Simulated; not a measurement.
# Ir4Lu4Si4, PBE with spin-orbit coupling: a self-consistent calculation at fixed positions

Program: an electronic-structure code (development build), plane waves with its own PAW datasets. The cell is a known structure type with other elements put in, at an estimated volume. It was generated, and needn't be a real material.

## Input

Lengths are in Å, energies in eV and positions fractional. Keys for the starting density, mixing and convergence are left out.

```yaml
crystal:
  lattice:
    - [6.553347, 0.0, 0.0]
    - [0.0, 4.121222, 0.0]
    - [0.0, 0.0, 7.399857]
  atoms:
    - { symbol: Ir, position: [0.338, 0.25, 0.43821] }
    - { symbol: Ir, position: [0.162, 0.75, 0.93821] }
    - { symbol: Ir, position: [0.838, 0.25, 0.06179] }
    - { symbol: Ir, position: [0.662, 0.75, 0.56179] }
    - { symbol: Lu, position: [0.9902, 0.25, 0.6899] }
    - { symbol: Lu, position: [0.5098, 0.75, 0.1899] }
    - { symbol: Lu, position: [0.4902, 0.25, 0.8101] }
    - { symbol: Lu, position: [0.0098, 0.75, 0.3101] }
    - { symbol: Si, position: [0.2118, 0.25, 0.1152] }
    - { symbol: Si, position: [0.2882, 0.75, 0.6152] }
    - { symbol: Si, position: [0.7118, 0.25, 0.3848] }
    - { symbol: Si, position: [0.7882, 0.75, 0.8848] }
kpoints:
  mp_grid: { grid: [3, 5, 3], shift: [0.0, 0.5, 0.0] }
magnetization:
  noncollinear: true
  spin_orbit: true
scf:
  occupations: { method: gaussian, width: 0.0241 }
hamiltonian:
  pseudopotentials: { kind: paw_fr }
  xc: pbe
basis:
  ecutwfc: 420
```

## Result

- Free energy: -109423.0067 eV per cell, -9118.5839 eV per atom (its zero depends on the PAW datasets)
- Energy extrapolated to zero smearing: -109423.0067 eV per cell
- Valence electrons: 184
- k-points at the start of the run: 12
- Spin: spinor wavefunctions, with every site's spin moment under 0.01 μB

Electrons near each atom are the smooth valence density's integral over a sphere (radii in Å: Ir 1.40, Lu 1.40, Si 1.40). The spheres may overlap, only waves up to 11 Å⁻¹ are summed, and the values aren't ionic charges.

| Atom | Electrons |
|---|---|
| Ir 1 | 16.19 |
| Ir 2 | 16.19 |
| Ir 3 | 16.19 |
| Ir 4 | 16.19 |
| Lu 5 | 23.08 |
| Lu 6 | 23.08 |
| Lu 7 | 23.08 |
| Lu 8 | 23.08 |
| Si 9 | 3.86 |
| Si 10 | 3.86 |
| Si 11 | 3.86 |
| Si 12 | 3.86 |

Long-wave Fourier components of the smooth valence density, as its integral over the cell times exp(-iG·r), in electrons:

| h k l | d, Å | Re | Im |
|---|---|---|---|
| 1 0 1 | 4.906 | -2.73 | 0.00 |
| 1 0 -1 | 4.906 | -2.73 | 0.00 |
| 0 0 2 | 3.700 | -21.2 | 0.00 |
| 0 1 1 | 3.600 | 48.3 | 0.00 |
| 0 1 -1 | 3.600 | -48.3 | 0.00 |
| 2 0 0 | 3.277 | 47.3 | 0.00 |
| 1 0 2 | 3.222 | 23.4 | 0.00 |
| 1 0 -2 | 3.222 | -23.4 | 0.00 |
| 1 1 1 | 3.156 | 27.8 | 0.00 |
| 1 1 -1 | 3.156 | 27.8 | 0.00 |
| 1 -1 1 | 3.156 | -27.8 | 0.00 |
| 1 -1 -1 | 3.156 | -27.8 | 0.00 |
| 2 0 1 | 2.996 | 4.23 | 0.00 |
| 2 0 -1 | 2.996 | -4.23 | 0.00 |

This state isn't known to be the ground state.
